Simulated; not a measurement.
# La2Ru4, a composed functional: a self-consistent calculation at fixed positions

Program: an electronic-structure code (development build), plane waves with its own PAW datasets. The cell is a known structure type with other elements put in, then strained and with its atoms displaced. It was generated, and needn't be a real material.

## Input

Lengths are in Å, energies in eV and positions fractional. Keys for the starting density, mixing and convergence are left out.

```yaml
crystal:
  lattice:
    - [-0.002555, 3.791923, 3.782683]
    - [3.794326, 0.002167, 3.777961]
    - [3.802322, 3.795196, -0.005829]
  atoms:
    - { symbol: La, position: [0.952733, 0.981352, 0.022537] }
    - { symbol: La, position: [0.239462, 0.263472, 0.250306] }
    - { symbol: Ru, position: [0.629631, 0.612444, 0.620759], spin: 2.0 }
    - { symbol: Ru, position: [0.104687, 0.629706, 0.629812], spin: 2.0 }
    - { symbol: Ru, position: [0.645031, 0.633743, 0.094285], spin: 2.0 }
    - { symbol: Ru, position: [0.650037, 0.129235, 0.612348], spin: 2.0 }
kpoints:
  mp_grid: { grid: [4, 4, 4], shift: [0, 0, 0] }
magnetization:
  spin_polarized: true
scf:
  occupations: { method: fermi_dirac, width: 0.0234 }
hamiltonian:
  pseudopotentials: { kind: paw }
  xc: { exchange: pbe, correlation: pbe, exx: { coeff: 0.258 } }
basis:
  ecutwfc: 420
```

## Result

- Free energy: -36026.1842 eV per cell, -6004.3640 eV per atom (its zero depends on the PAW datasets)
- Energy extrapolated to zero smearing: -36026.1840 eV per cell
- Valence electrons: 86
- k-points at the start of the run: 36
- Spin: collinear
- Total spin moment of the cell: about 3.7 μB

Electrons near each atom are the smooth valence density's integral over a sphere (radii in Å: La 1.40, Ru 1.40). The spheres may overlap, only waves up to 11 Å⁻¹ are summed, and the values aren't ionic charges. The spin moments are the program's own, from other spheres that don't overlap.

| Atom | Electrons | Spin moment, μB |
|---|---|---|
| La 1 | 8.46 | -0.09 |
| La 2 | 8.40 | -0.11 |
| Ru 3 | 15.35 | 0.90 |
| Ru 4 | 15.34 | 1.04 |
| Ru 5 | 15.38 | 0.92 |
| Ru 6 | 15.35 | 0.98 |

Long-wave Fourier components of the smooth valence density, as its integral over the cell times exp(-iG·r), in electrons:

| h k l | d, Å | Re | Im |
|---|---|---|---|
| 0 0 1 | 4.385 | -10.3 | 11.3 |
| 1 0 0 | 4.380 | -6.95 | 16.9 |
| 1 1 1 | 4.376 | -12.0 | -8.36 |
| 0 1 0 | 4.373 | -11.8 | 11.7 |
| 0 1 1 | 3.800 | -1.65 | 0.33 |
| 1 0 1 | 3.792 | -2.87 | 0.45 |
| 1 1 0 | 3.783 | -1.00 | 2.33 |
| 1 1 2 | 2.686 | 6.49 | -2.24 |
| 1 0 -1 | 2.685 | 6.22 | 0.42 |
| 1 -1 0 | 2.682 | 6.35 | -0.75 |
| 0 1 -1 | 2.679 | 6.46 | 4.07 |
| 2 1 1 | 2.678 | 5.56 | -3.48 |
| 1 2 1 | 2.677 | 6.11 | 0.62 |
| 0 1 2 | 2.293 | 10.9 | 12.8 |

This state isn't known to be the ground state.
